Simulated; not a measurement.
# Ag2Ga2Se4, a composed functional: a self-consistent calculation at fixed positions

Program: an electronic-structure code (development build), plane waves with its own PAW datasets. The cell is a slab in vacuum. It was generated, and needn't be a real material.

## Input

Lengths are in Å, energies in eV and positions fractional. Keys for the starting density, mixing and convergence are left out.

```yaml
crystal:
  lattice:
    - [6.10574, 0.0, 0.0]
    - [3.368774, 6.085873, 0.0]
    - [0.0, 0.0, 21.35292961]
  atoms:
    - { symbol: Ag, position: [0.951585, 0.103399, 0.43176948] }
    - { symbol: Ag, position: [0.988147, 0.972074, 0.60192816] }
    - { symbol: Ga, position: [0.321803, 0.344993, 0.5408046] }
    - { symbol: Ga, position: [0.649317, 0.690733, 0.4923385] }
    - { symbol: Se, position: [0.277967, 0.023407, 0.52291117] }
    - { symbol: Se, position: [0.913229, 0.66801, 0.57537071] }
    - { symbol: Se, position: [0.797986, 0.808541, 0.39807184] }
    - { symbol: Se, position: [0.54393, 0.406924, 0.46768411] }
kpoints:
  mp_grid: { grid: [4, 3, 1], shift: [0.5, 0.0, 0.0] }
magnetization:
  spin_polarized: false
scf:
  occupations: { method: cold, width: 0.0603 }
  lower_state_search: "off"
hamiltonian:
  pseudopotentials: { kind: paw }
  xc: { exchange: { b88: 0.57, pbe: 0.43 }, correlation: pbe }
efield:
  axis: 3
  dipole_correction: true
  amplitude: -0.111
basis:
  ecutwfc: 420
```

## Result

- Free energy: -44680.7062 eV per cell, -5585.0883 eV per atom (its zero depends on the PAW datasets)
- Energy extrapolated to zero smearing: -44680.7062 eV per cell
- Valence electrons: 128
- k-points at the start of the run: 6
- Spin: not polarised

Electrons near each atom are the smooth valence density's integral over a sphere (radii in Å: Ag 1.40, Ga 1.40, Se 1.40). The spheres may overlap, only waves up to 11 Å⁻¹ are summed, and the values aren't ionic charges.

| Atom | Electrons |
|---|---|
| Ag 1 | 17.99 |
| Ag 2 | 18.00 |
| Ga 3 | 12.05 |
| Ga 4 | 12.17 |
| Se 5 | 15.10 |
| Se 6 | 15.11 |
| Se 7 | 14.85 |
| Se 8 | 15.14 |

Long-wave Fourier components of the smooth valence density, as its integral over the cell times exp(-iG·r), in electrons:

| h k l | d, Å | Re | Im |
|---|---|---|---|
| 0 0 1 | 21.353 | -116 | 2.84 |
| 0 0 2 | 10.677 | 82.9 | -4.58 |
| 0 0 3 | 7.118 | -41.9 | 4.65 |
| 0 1 0 | 6.086 | 19.8 | 10.1 |
| 0 1 1 | 5.853 | -17.3 | -5.76 |
| 0 1 -1 | 5.853 | -13.2 | -7.76 |
| 1 1 0 | 5.569 | 5.33 | 5.40 |
| 1 1 1 | 5.388 | -7.02 | -2.67 |
| 1 1 -1 | 5.388 | -1.57 | -1.97 |
| 1 0 0 | 5.342 | 20.9 | 15.9 |
| 0 0 4 | 5.338 | 5.89 | -3.23 |
| 0 1 2 | 5.287 | 8.18 | -2.51 |
| 0 1 -2 | 5.287 | -0.78 | -0.55 |
| 1 0 1 | 5.182 | -2.80 | -4.31 |

This state isn't known to be the ground state.
